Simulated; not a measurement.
# As2Sb2O8, PBE: a self-consistent calculation at fixed positions

Program: an electronic-structure code (development build), plane waves with its own PAW datasets. The cell is disordered. It was generated, and needn't be a real material.

## Input

Lengths are in Å, energies in eV and positions fractional. Keys for the starting density, mixing and convergence are left out.

```yaml
crystal:
  lattice:
    - [5.808291, -0.205262, 0.732687]
    - [0.032422, 6.420316, 0.706495]
    - [0.117832, -0.200189, 5.361517]
  atoms:
    - { symbol: As, position: [0.199322, 0.881555, 0.045721] }
    - { symbol: As, position: [0.399493, 0.501099, 0.268257] }
    - { symbol: Sb, position: [0.933104, 0.36967, 0.09182] }
    - { symbol: Sb, position: [0.67937, 0.912413, 0.259229] }
    - { symbol: O, position: [0.273495, 0.294511, 0.694267] }
    - { symbol: O, position: [0.724616, 0.569891, 0.581451] }
    - { symbol: O, position: [0.967303, 0.148603, 0.597811] }
    - { symbol: O, position: [0.630658, 0.253691, 0.530376] }
    - { symbol: O, position: [0.610572, 0.961774, 0.7647] }
    - { symbol: O, position: [0.077236, 0.569975, 0.629169] }
    - { symbol: O, position: [0.468985, 0.203836, 0.989007] }
    - { symbol: O, position: [0.400361, 0.713486, 0.659357] }
kpoints:
  mp_grid: { grid: [3, 3, 4], shift: [0.5, 0.0, 0.5] }
magnetization:
  spin_polarized: false
scf:
  occupations: { method: fermi_dirac }
  lower_state_search: "off"
hamiltonian:
  pseudopotentials: { kind: paw }
  xc: pbe
basis:
  ecutwfc: 420
```

## Result

- Free energy: -27188.1001 eV per cell, -2265.6750 eV per atom (its zero depends on the PAW datasets)
- Energy extrapolated to zero smearing: -27187.9238 eV per cell
- Valence electrons: 108
- k-points at the start of the run: 18
- Spin: not polarised

Electrons near each atom are the smooth valence density's integral over a sphere (radii in Å: As 1.40, Sb 1.40, O 0.95). The spheres may overlap, only waves up to 11 Å⁻¹ are summed, and the values aren't ionic charges.

| Atom | Electrons |
|---|---|
| As 1 | 13.38 |
| As 2 | 13.41 |
| Sb 3 | 12.59 |
| Sb 4 | 12.63 |
| O 5 | 5.18 |
| O 6 | 5.20 |
| O 7 | 5.18 |
| O 8 | 5.21 |
| O 9 | 5.22 |
| O 10 | 5.21 |
| O 11 | 5.26 |
| O 12 | 5.23 |

Long-wave Fourier components of the smooth valence density, as its integral over the cell times exp(-iG·r), in electrons:

| h k l | d, Å | Re | Im |
|---|---|---|---|
| 0 1 0 | 6.440 | -4.04 | -2.83 |
| 1 0 0 | 5.791 | -9.69 | -1.94 |
| 0 0 1 | 5.292 | 3.06 | -8.60 |
| 1 -1 0 | 4.366 | -8.56 | 13.1 |
| 0 1 1 | 4.249 | 14.6 | 2.71 |
| 1 1 0 | 4.249 | 2.60 | 1.46 |
| 1 0 1 | 4.235 | 11.3 | -7.01 |
| 0 1 -1 | 3.945 | 6.69 | -3.00 |
| 1 0 -1 | 3.645 | 2.84 | -14.8 |
| 1 1 1 | 3.606 | 3.83 | -14.5 |
| 1 -1 1 | 3.474 | -3.94 | -16.3 |
| 1 -1 -1 | 3.270 | -18.3 | -6.15 |
| 0 2 0 | 3.220 | 6.98 | 16.4 |
| 1 1 -1 | 3.082 | -4.21 | -0.27 |

This state isn't known to be the ground state.
